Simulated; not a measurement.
# Ce3GaI3, r2SCAN: a self-consistent calculation at fixed positions

Program: an electronic-structure code (development build), plane waves with its own PAW datasets. The cell is a known structure type with other elements put in, at an estimated volume. It was generated, and needn't be a real material.

## Input

Lengths are in Å, energies in eV and positions fractional. Keys for the starting density, mixing and convergence are left out.

```yaml
crystal:
  lattice:
    - [6.397389, 0.0, 0.0]
    - [0.0, 6.397389, 0.0]
    - [0.0, 0.0, 6.397389]
  atoms:
    - { symbol: Ce, position: [0.5, 0.5, 0.0] }
    - { symbol: Ce, position: [0.0, 0.5, 0.5] }
    - { symbol: Ce, position: [0.5, 0.0, 0.5] }
    - { symbol: Ga, position: [0.5, 0.5, 0.5] }
    - { symbol: I, position: [0.5, 0.0, 0.0] }
    - { symbol: I, position: [0.0, 0.5, 0.0] }
    - { symbol: I, position: [0.0, 0.0, 0.5] }
kpoints:
  mp_grid: { grid: [3, 3, 3], shift: [0.0, 0.0, 0.0] }
magnetization:
  spin_polarized: false
scf:
  occupations: { method: gaussian, width: 0.0481 }
  lower_state_search: standard
hamiltonian:
  pseudopotentials: { kind: paw }
  xc: r2scan
basis:
  ecutwfc: 500
```

## Result

- Free energy: -46149.9808 eV per cell, -6592.8544 eV per atom (its zero depends on the PAW datasets)
- Energy extrapolated to zero smearing: -46149.9602 eV per cell
- Valence electrons: 100
- k-points at the start of the run: 4
- Spin: not polarised

Electrons near each atom are the smooth valence density's integral over a sphere (radii in Å: Ce 1.40, Ga 1.40, I 1.40). The spheres may overlap, only waves up to 11 Å⁻¹ are summed, and the values aren't ionic charges.

| Atom | Electrons |
|---|---|
| Ce 1 | 9.27 |
| Ce 2 | 9.27 |
| Ce 3 | 9.27 |
| Ga 4 | 11.96 |
| I 5 | 15.18 |
| I 6 | 15.18 |
| I 7 | 15.18 |

Long-wave Fourier components of the smooth valence density, as its integral over the cell times exp(-iG·r), in electrons:

| h k l | d, Å | Re | Im |
|---|---|---|---|
| 0 0 1 | 6.397 | -6.52 | 0.00 |
| 0 1 0 | 6.397 | -6.52 | 0.00 |
| 1 0 0 | 6.397 | -6.52 | 0.00 |
| 0 1 1 | 4.524 | -9.53 | 0.00 |
| 0 1 -1 | 4.524 | -9.53 | 0.00 |
| 1 0 1 | 4.524 | -9.53 | 0.00 |
| 1 0 -1 | 4.524 | -9.53 | 0.00 |
| 1 1 0 | 4.524 | -9.53 | 0.00 |
| 1 -1 0 | 4.524 | -9.53 | 0.00 |
| 1 1 1 | 3.693 | -27.3 | 0.00 |
| 1 1 -1 | 3.693 | -27.3 | 0.00 |
| 1 -1 1 | 3.693 | -27.3 | 0.00 |
| 1 -1 -1 | 3.693 | -27.3 | 0.00 |
| 0 0 2 | 3.199 | 56.4 | 0.00 |

This state isn't known to be the ground state.
